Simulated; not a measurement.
# Pb2Mg4, r2SCAN: a self-consistent calculation at fixed positions

Program: an electronic-structure code (development build), plane waves with its own PAW datasets. The cell is strained, with displaced atoms. It was generated, and needn't be a real material.

## Input

Lengths are in Å, energies in eV and positions fractional. Keys for the starting density, mixing and convergence are left out.

```yaml
crystal:
  lattice:
    - [-3.345499, -0.016394, 3.454225]
    - [3.359574, -0.095243, 3.468299]
    - [-0.07885, 6.67278, -0.111637]
  atoms:
    - { symbol: Pb, position: [0.995395, 0.987769, 0.001306] }
    - { symbol: Pb, position: [0.503715, 0.515192, 0.494131] }
    - { symbol: Mg, position: [0.000277, 0.502226, 0.259271] }
    - { symbol: Mg, position: [0.503623, 0.977967, 0.749568] }
    - { symbol: Mg, position: [0.009219, 0.500598, 0.747921] }
    - { symbol: Mg, position: [0.484924, 0.997062, 0.245139] }
kpoints:
  mp_grid: { grid: [4, 4, 3], shift: [0.0, 0.5, 0.5] }
magnetization:
  spin_polarized: false
scf:
  occupations: { method: methfessel_paxton, width: 0.0537 }
  lower_state_search: "off"
hamiltonian:
  pseudopotentials: { kind: paw }
  xc: r2scan
basis:
  ecutwfc: 500
```

## Result

- Free energy: -31548.2132 eV per cell, -5258.0355 eV per atom (its zero depends on the PAW datasets)
- Energy extrapolated to zero smearing: -31548.2132 eV per cell
- Valence electrons: 68
- k-points at the start of the run: 24
- Spin: not polarised

Electrons near each atom are the smooth valence density's integral over a sphere (radii in Å: Pb 1.40, Mg 1.40). The spheres may overlap, only waves up to 11 Å⁻¹ are summed, and the values aren't ionic charges.

| Atom | Electrons |
|---|---|
| Pb 1 | 12.32 |
| Pb 2 | 12.34 |
| Mg 3 | 8.86 |
| Mg 4 | 8.86 |
| Mg 5 | 8.84 |
| Mg 6 | 8.86 |

Long-wave Fourier components of the smooth valence density, as the integral over the cell of the density times exp(-iG·r), in electrons:

| h k l | d, Å | Re | Im |
|---|---|---|---|
| 0 0 1 | 6.669 | -0.38 | -0.54 |
| 0 1 0 | 4.823 | -0.07 | 3.34 |
| 1 0 0 | 4.806 | 0.02 | -0.54 |
| 0 1 -1 | 3.984 | 20.9 | -0.38 |
| 1 0 -1 | 3.910 | 18.8 | -0.20 |
| 1 0 1 | 3.888 | 17.8 | 0.27 |
| 0 1 1 | 3.837 | 18.7 | 0.00 |
| 1 1 0 | 3.460 | -12.5 | -1.25 |
| 1 -1 0 | 3.352 | -12.6 | 1.14 |
| 0 0 2 | 3.334 | -12.7 | 0.66 |
| 1 1 -1 | 3.113 | 0.67 | 2.08 |
| 1 1 1 | 3.031 | -0.01 | 1.35 |
| 1 -1 1 | 3.023 | -1.81 | -1.22 |
| 1 -1 -1 | 2.967 | 2.44 | -0.66 |

This state isn't known to be the ground state.
